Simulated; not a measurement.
# Cu4CdHo, PBE: a self-consistent calculation at fixed positions

Program: an electronic-structure code (development build), plane waves with its own PAW datasets. The cell is a known structure type with other elements put in, then strained and with its atoms displaced. It was generated, and needn't be a real material.

## Input

Lengths are in Å, energies in eV and positions fractional. Keys for the starting density, mixing and convergence are left out.

```yaml
crystal:
  lattice:
    - [0.083039, 3.51756, 3.518211]
    - [3.626602, 0.049381, 3.551869]
    - [3.660316, 3.584932, 0.015667]
  atoms:
    - { symbol: Cu, position: [0.397832, 0.384438, 0.354077], spin: 1.0 }
    - { symbol: Cu, position: [0.902954, 0.36861, 0.35216], spin: 1.0 }
    - { symbol: Cu, position: [0.410393, 0.376192, 0.863915], spin: 1.0 }
    - { symbol: Cu, position: [0.344552, 0.891004, 0.405274], spin: 1.0 }
    - { symbol: Cd, position: [0.042998, 0.961069, 0.002711], spin: 0.0 }
    - { symbol: Ho, position: [0.724201, 0.773662, 0.767151], spin: 4.0 }
kpoints:
  mp_grid: { grid: [5, 5, 4], shift: [0.0, 0.5, 0.0] }
magnetization:
  spin_polarized: true
scf:
  occupations: { method: fermi_dirac }
hamiltonian:
  pseudopotentials: { kind: paw }
  xc: pbe
basis:
  ecutwfc: 420
```

## Result

- Free energy: -46075.1986 eV per cell, -7679.1998 eV per atom (its zero depends on the PAW datasets)
- Energy extrapolated to zero smearing: -46075.1269 eV per cell
- Valence electrons: 117
- k-points at the start of the run: 51
- Spin: collinear
- Total spin moment of the cell: about 3.6 μB

Electrons near each atom are the smooth valence density's integral over a sphere (radii in Å: Cu 1.40, Cd 1.40, Ho 1.40). The spheres may overlap, only waves up to 11 Å⁻¹ are summed, and the values aren't ionic charges. The spin moments are the program's own, from other spheres that don't overlap.

| Atom | Electrons | Spin moment, μB |
|---|---|---|
| Cu 1 | 18.79 | 0.00 |
| Cu 2 | 18.80 | 0.00 |
| Cu 3 | 18.78 | 0.00 |
| Cu 4 | 18.80 | 0.00 |
| Cd 5 | 18.91 | 0.00 |
| Ho 6 | 18.99 | 3.63 |

Long-wave Fourier components of the smooth valence density, as its integral over the cell times exp(-iG·r), in electrons:

| h k l | d, Å | Re | Im |
|---|---|---|---|
| 1 1 1 | 4.157 | -6.46 | 8.25 |
| 0 0 1 | 4.133 | -4.86 | -7.11 |
| 0 1 0 | 4.082 | -4.42 | -4.19 |
| 1 0 0 | 4.030 | -9.90 | -11.0 |
| 0 1 1 | 3.600 | -7.53 | 7.62 |
| 1 1 0 | 3.527 | 5.94 | -1.12 |
| 1 0 1 | 3.525 | -3.37 | -4.84 |
| 1 1 2 | 2.561 | 23.0 | -4.52 |
| 1 2 1 | 2.537 | 23.3 | 2.33 |
| 1 0 -1 | 2.502 | 22.4 | 9.49 |
| 0 1 -1 | 2.500 | 22.7 | -1.51 |
| 2 1 1 | 2.486 | 22.1 | -1.49 |
| 1 -1 0 | 2.478 | 21.6 | -7.03 |
| 1 2 2 | 2.190 | 35.9 | 22.5 |

This state isn't known to be the ground state. An open f shell has many self-consistent states, and a run often ends in a higher one.
